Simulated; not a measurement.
# Br6C2H2, PBE: a self-consistent calculation at fixed positions

Program: an electronic-structure code (development build), plane waves with its own PAW datasets. The cell is strained, with displaced atoms. It was generated, and needn't be a real material.

## Input

Lengths are in Å, energies in eV and positions fractional. Keys for the starting density, mixing and convergence are left out.

```yaml
crystal:
  lattice:
    - [3.109364, 5.432331, 0.003266]
    - [-3.24892, 5.512904, 0.082532]
    - [-0.091328, 0.057073, 7.35459]
  atoms:
    - { symbol: Br, position: [0.696175, 0.941338, 0.000813] }
    - { symbol: Br, position: [0.055849, 0.635072, 0.499778] }
    - { symbol: Br, position: [0.366019, 0.69292, 0.999596] }
    - { symbol: Br, position: [0.310152, 0.05809, 0.494799] }
    - { symbol: Br, position: [0.942623, 0.363636, 0.001232] }
    - { symbol: Br, position: [0.630234, 0.311361, 0.500861] }
    - { symbol: C, position: [0.667009, 0.667489, 0.083624] }
    - { symbol: C, position: [0.335186, 0.336896, 0.581804] }
    - { symbol: H, position: [0.66459, 0.669625, 0.231453] }
    - { symbol: H, position: [0.331774, 0.336097, 0.734363] }
kpoints:
  mp_grid: { grid: [4, 3, 3], shift: [0.5, 0.0, 0.0] }
magnetization:
  spin_polarized: false
scf:
  occupations: { method: fermi_dirac, width: 0.1177 }
  lower_state_search: "off"
hamiltonian:
  pseudopotentials: { kind: paw }
  xc: pbe
basis:
  ecutwfc: 420
```

## Result

- Free energy: -17232.0020 eV per cell, -1723.2002 eV per atom (its zero depends on the PAW datasets)
- Energy extrapolated to zero smearing: -17232.0020 eV per cell
- Valence electrons: 52
- k-points at the start of the run: 18
- Spin: not polarised

Electrons near each atom are the smooth valence density's integral over a sphere (radii in Å: Br 1.40, C 1.06, H 0.66). The spheres may overlap, only waves up to 11 Å⁻¹ are summed, and the values aren't ionic charges.

| Atom | Electrons |
|---|---|
| Br 1 | 6.17 |
| Br 2 | 6.18 |
| Br 3 | 6.20 |
| Br 4 | 6.12 |
| Br 5 | 6.14 |
| Br 6 | 6.25 |
| C 7 | 4.06 |
| C 8 | 4.05 |
| H 9 | 0.87 |
| H 10 | 0.83 |

Long-wave Fourier components of the smooth valence density, as its integral over the cell times exp(-iG·r), in electrons:

| h k l | d, Å | Re | Im |
|---|---|---|---|
| 0 0 1 | 7.352 | 0.00 | -0.27 |
| 0 1 0 | 5.556 | -5.10 | 0.10 |
| 1 1 0 | 5.471 | -4.94 | 0.14 |
| 1 0 0 | 5.436 | -5.04 | 0.04 |
| 0 1 1 | 4.497 | 3.92 | 9.41 |
| 1 1 1 | 4.421 | -3.80 | -9.40 |
| 1 0 -1 | 4.400 | -3.37 | 9.57 |
| 0 1 -1 | 4.372 | -3.48 | 9.60 |
| 1 1 -1 | 4.358 | 3.98 | -9.78 |
| 1 0 1 | 4.343 | 3.86 | 9.49 |
| 0 0 2 | 3.676 | 23.8 | -5.04 |
| 1 2 0 | 3.198 | -2.67 | -0.12 |
| 1 -1 0 | 3.178 | -2.29 | -0.02 |
| 2 1 0 | 3.130 | -2.52 | -0.07 |

This state isn't known to be the ground state.
